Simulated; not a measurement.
# Tb2P2O8, r2SCAN: a self-consistent calculation at fixed positions

Program: an electronic-structure code (development build), plane waves with its own PAW datasets. The cell matches entry 9001655 of the Crystallography Open Database, at 1.023 times its volume per atom.

## Input

Lengths are in Å, energies in eV and positions fractional. Keys for the starting density, mixing and convergence are left out.

```yaml
crystal:
  lattice:
    - [-3.49231586, 3.49231586, 3.05379237]
    - [3.49231586, -3.49231586, 3.05379237]
    - [3.49231586, 3.49231586, -3.05379237]
  atoms:
    - { symbol: Tb, position: [0.875, 0.125, 0.75] }
    - { symbol: Tb, position: [0.125, 0.875, 0.25] }
    - { symbol: P, position: [0.625, 0.375, 0.25] }
    - { symbol: P, position: [0.375, 0.625, 0.75] }
    - { symbol: O, position: [0.2939, 0.2175, 0.0764] }
    - { symbol: O, position: [0.2175, 0.6411, 0.9236] }
    - { symbol: O, position: [0.6411, 0.2175, 0.4236] }
    - { symbol: O, position: [0.2175, 0.2939, 0.5764] }
    - { symbol: O, position: [0.7061, 0.7825, 0.9236] }
    - { symbol: O, position: [0.7825, 0.7061, 0.4236] }
    - { symbol: O, position: [0.3589, 0.7825, 0.5764] }
    - { symbol: O, position: [0.7825, 0.3589, 0.0764] }
kpoints:
  mp_grid: { grid: [4, 4, 4], shift: [0.0, 0.0, 0.0] }
magnetization:
  spin_polarized: false
scf:
  occupations: { method: gaussian, width: 0.0704 }
  lower_state_search: standard
hamiltonian:
  pseudopotentials: { kind: paw }
  xc: r2scan
basis:
  ecutwfc: 500
```

## Result

- Free energy: -25987.0103 eV per cell, -2165.5842 eV per atom (its zero depends on the PAW datasets)
- Energy extrapolated to zero smearing: -25987.0103 eV per cell
- Valence electrons: 96
- k-points at the start of the run: 36 (the crystal's symmetry wasn't imposed)
- Spin: not polarised

Electrons near each atom are the smooth valence density's integral over a sphere (radii in Å: Tb 1.40, P 1.39, O 0.95). The spheres may overlap, only waves up to 11 Å⁻¹ are summed, and the values aren't ionic charges.

| Atom | Electrons |
|---|---|
| Tb 1 | 16.69 |
| Tb 2 | 16.69 |
| P 3 | 9.59 |
| P 4 | 9.59 |
| O 5 | 5.94 |
| O 6 | 5.94 |
| O 7 | 5.94 |
| O 8 | 5.94 |
| O 9 | 5.94 |
| O 10 | 5.94 |
| O 11 | 5.94 |
| O 12 | 5.94 |

Long-wave Fourier components of the smooth valence density, as its integral over the cell times exp(-iG·r), in electrons:

| h k l | d, Å | Re | Im |
|---|---|---|---|
| 0 1 0 | 4.598 | 11.3 | 0.00 |
| 0 1 -1 | 4.598 | -11.3 | -0.01 |
| 1 0 0 | 4.598 | 11.3 | -0.01 |
| 1 0 -1 | 4.598 | 11.3 | 0.00 |
| 1 -1 1 | 3.492 | -37.8 | 0.04 |
| 1 -1 -1 | 3.492 | 37.8 | 0.00 |
| 1 1 -1 | 3.054 | -0.02 | 0.00 |
| 1 -2 0 | 2.781 | -3.84 | 0.01 |
| 1 -2 1 | 2.781 | -3.83 | 0.03 |
| 0 1 1 | 2.781 | 3.84 | -0.01 |
| 0 1 -2 | 2.781 | -3.83 | -0.03 |
| 1 0 1 | 2.781 | -3.83 | 0.03 |
| 1 0 -2 | 2.781 | -3.84 | -0.01 |
| 2 -1 0 | 2.781 | -3.83 | 0.03 |

This state isn't known to be the ground state.
